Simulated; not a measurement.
# GdEu, PBE: a self-consistent calculation at fixed positions

Program: an electronic-structure code (development build), plane waves with its own PAW datasets. The cell is a known structure type with other elements put in, then strained and with its atoms displaced. It was generated, and needn't be a real material.

## Input

Lengths are in Å, energies in eV and positions fractional. Keys for the starting density, mixing and convergence are left out.

```yaml
crystal:
  lattice:
    - [-0.000874, 3.193636, 3.197589]
    - [3.198678, 9.4e-05, 3.196621]
    - [3.205567, 3.199556, -0.006795]
  atoms:
    - { symbol: Gd, position: [0.030398, 0.98168, 0.984183] }
    - { symbol: Eu, position: [0.473028, 0.512422, 0.517337] }
kpoints:
  mp_grid: { grid: [5, 5, 5], shift: [0.0, 0.0, 0.0] }
magnetization:
  spin_polarized: false
scf:
  occupations: { method: fermi_dirac }
  lower_state_search: "off"
hamiltonian:
  pseudopotentials: { kind: paw }
  xc: pbe
basis:
  ecutwfc: 420
```

## Result

- Free energy: -18084.3140 eV per cell, -9042.1570 eV per atom (its zero depends on the PAW datasets)
- Energy extrapolated to zero smearing: -18083.5767 eV per cell
- Valence electrons: 35
- k-points at the start of the run: 63
- Spin: not polarised

Electrons near each atom are the smooth valence density's integral over a sphere (radii in Å: Gd 1.40, Eu 1.40). The spheres may overlap, only waves up to 11 Å⁻¹ are summed, and the values aren't ionic charges.

| Atom | Electrons |
|---|---|
| Gd 1 | 15.97 |
| Eu 2 | 14.88 |

Long-wave Fourier components of the smooth valence density, as its integral over the cell times exp(-iG·r), in electrons:

| h k l | d, Å | Re | Im |
|---|---|---|---|
| 0 0 1 | 3.702 | 0.97 | 2.48 |
| 1 0 0 | 3.693 | 0.90 | -4.28 |
| 1 1 1 | 3.692 | 0.96 | 0.49 |
| 0 1 0 | 3.692 | 0.92 | 2.31 |
| 0 1 1 | 3.203 | 20.7 | 0.47 |
| 1 1 0 | 3.200 | 21.0 | 0.09 |
| 1 0 1 | 3.196 | 21.0 | -0.40 |
| 1 0 -1 | 2.267 | 14.5 | -0.31 |
| 1 1 2 | 2.264 | 15.0 | 0.07 |
| 0 1 -1 | 2.264 | 15.1 | 0.35 |
| 1 2 1 | 2.261 | 14.9 | 0.41 |
| 1 -1 0 | 2.260 | 14.5 | -0.64 |
| 2 1 1 | 2.260 | 14.9 | -0.24 |
| 0 1 2 | 1.933 | 0.64 | 3.58 |

This state isn't known to be the ground state.
